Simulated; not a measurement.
# Sn4Se2Hg2, r2SCAN: a self-consistent calculation at fixed positions

Program: an electronic-structure code (development build), plane waves with its own PAW datasets. The cell is a known structure type with other elements put in, at an estimated volume. It was generated, and needn't be a real material.

## Input

Lengths are in Å, energies in eV and positions fractional. Keys for the starting density, mixing and convergence are left out.

```yaml
crystal:
  lattice:
    - [4.686028, 0.0, 0.0]
    - [2.343014, -10.023177, 0.0]
    - [0.0, 0.0, -4.634758]
  atoms:
    - { symbol: Sn, position: [0.042, 0.916, 0.75] }
    - { symbol: Sn, position: [0.958, 0.084, 0.25] }
    - { symbol: Se, position: [0.391, 0.218, 0.75] }
    - { symbol: Se, position: [0.609, 0.782, 0.25] }
    - { symbol: Sn, position: [0.751, 0.498, 0.75] }
    - { symbol: Sn, position: [0.249, 0.502, 0.25] }
    - { symbol: Hg, position: [0.174, 0.652, 0.75] }
    - { symbol: Hg, position: [0.826, 0.348, 0.25] }
kpoints:
  mp_grid: { grid: [4, 2, 4], shift: [0.0, 0.5, 0.0] }
magnetization:
  spin_polarized: false
scf:
  occupations: { method: cold, width: 0.2054 }
  lower_state_search: "off"
hamiltonian:
  pseudopotentials: { kind: paw }
  xc: r2scan
basis:
  ecutwfc: 500
```

## Result

- Free energy: -62763.5585 eV per cell, -7845.4448 eV per atom (its zero depends on the PAW datasets)
- Energy extrapolated to zero smearing: -62763.5550 eV per cell
- Valence electrons: 128
- k-points at the start of the run: 12
- Spin: not polarised

Electrons near each atom are the smooth valence density's integral over a sphere (radii in Å: Sn 1.40, Se 1.40, Hg 1.40). The spheres may overlap, only waves up to 11 Å⁻¹ are summed, and the values aren't ionic charges.

| Atom | Electrons |
|---|---|
| Sn 1 | 12.14 |
| Sn 2 | 12.14 |
| Se 3 | 14.76 |
| Se 4 | 14.76 |
| Sn 5 | 12.25 |
| Sn 6 | 12.25 |
| Hg 7 | 18.80 |
| Hg 8 | 18.80 |

Long-wave Fourier components of the smooth valence density, as its integral over the cell times exp(-iG·r), in electrons:

| h k l | d, Å | Re | Im |
|---|---|---|---|
| 0 1 0 | 10.023 | -19.4 | 0.00 |
| 0 2 0 | 5.012 | -3.34 | 0.00 |
| 1 0 0 | 4.563 | 14.8 | 0.00 |
| 1 1 0 | 4.563 | 14.8 | 0.00 |
| 0 1 1 | 4.207 | -9.84 | 0.00 |
| 0 1 -1 | 4.207 | 9.84 | 0.00 |
| 1 2 0 | 3.837 | -4.34 | 0.00 |
| 1 -1 0 | 3.837 | -4.36 | 0.00 |
| 0 2 1 | 3.403 | 19.2 | 0.00 |
| 0 2 -1 | 3.403 | -19.2 | 0.00 |
| 0 3 0 | 3.341 | -5.14 | 0.00 |
| 1 0 1 | 3.252 | 25.4 | 0.00 |
| 1 0 -1 | 3.252 | -25.4 | 0.00 |
| 1 1 1 | 3.252 | -25.4 | 0.00 |

This state isn't known to be the ground state.
